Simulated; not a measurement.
# Ru3Hf, LDA: a self-consistent calculation at fixed positions

Program: an electronic-structure code (development build), plane waves with its own PAW datasets. The cell is a known structure type with other elements put in, at an estimated volume. It was generated, and needn't be a real material.

## Input

Lengths are in Å, energies in eV and positions fractional. Keys for the starting density, mixing and convergence are left out.

```yaml
crystal:
  lattice:
    - [3.870256, 0.0, 0.0]
    - [0.0, 3.870256, 0.0]
    - [0.0, 0.0, 3.870256]
  atoms:
    - { symbol: Ru, position: [0.0, 0.5, 0.5] }
    - { symbol: Ru, position: [0.5, 0.0, 0.5] }
    - { symbol: Ru, position: [0.5, 0.5, 0.0] }
    - { symbol: Hf, position: [0.0, 0.0, 0.0] }
kpoints:
  mp_grid: { grid: [5, 5, 5], shift: [0.5, 0.5, 0.5] }
magnetization:
  spin_polarized: false
scf:
  occupations: { method: fermi_dirac }
  lower_state_search: "off"
hamiltonian:
  pseudopotentials: { kind: paw }
  xc: lda
basis:
  ecutwfc: 420
```

## Result

- Free energy: -32752.5480 eV per cell, -8188.1370 eV per atom (its zero depends on the PAW datasets)
- Energy extrapolated to zero smearing: -32752.4841 eV per cell
- Valence electrons: 74
- k-points at the start of the run: 10
- Spin: not polarised

Electrons near each atom are the smooth valence density's integral over a sphere (radii in Å: Ru 1.40, Hf 1.40). The spheres may overlap, only waves up to 11 Å⁻¹ are summed, and the values aren't ionic charges.

| Atom | Electrons |
|---|---|
| Ru 1 | 15.44 |
| Ru 2 | 15.44 |
| Ru 3 | 15.44 |
| Hf 4 | 24.49 |

Long-wave Fourier components of the smooth valence density, as its integral over the cell times exp(-iG·r), in electrons:

| h k l | d, Å | Re | Im |
|---|---|---|---|
| 0 0 1 | 3.870 | 8.43 | 0.00 |
| 0 1 0 | 3.870 | 8.43 | 0.00 |
| 1 0 0 | 3.870 | 8.43 | 0.00 |
| 0 1 1 | 2.737 | 7.50 | 0.00 |
| 0 1 -1 | 2.737 | 7.50 | 0.00 |
| 1 0 1 | 2.737 | 7.50 | 0.00 |
| 1 0 -1 | 2.737 | 7.50 | 0.00 |
| 1 1 0 | 2.737 | 7.50 | 0.00 |
| 1 -1 0 | 2.737 | 7.50 | 0.00 |
| 1 1 1 | 2.235 | 34.2 | 0.00 |
| 1 1 -1 | 2.235 | 34.2 | 0.00 |
| 1 -1 1 | 2.235 | 34.2 | 0.00 |
| 1 -1 -1 | 2.235 | 34.2 | 0.00 |
| 0 0 2 | 1.935 | 27.9 | 0.00 |

This state isn't known to be the ground state.
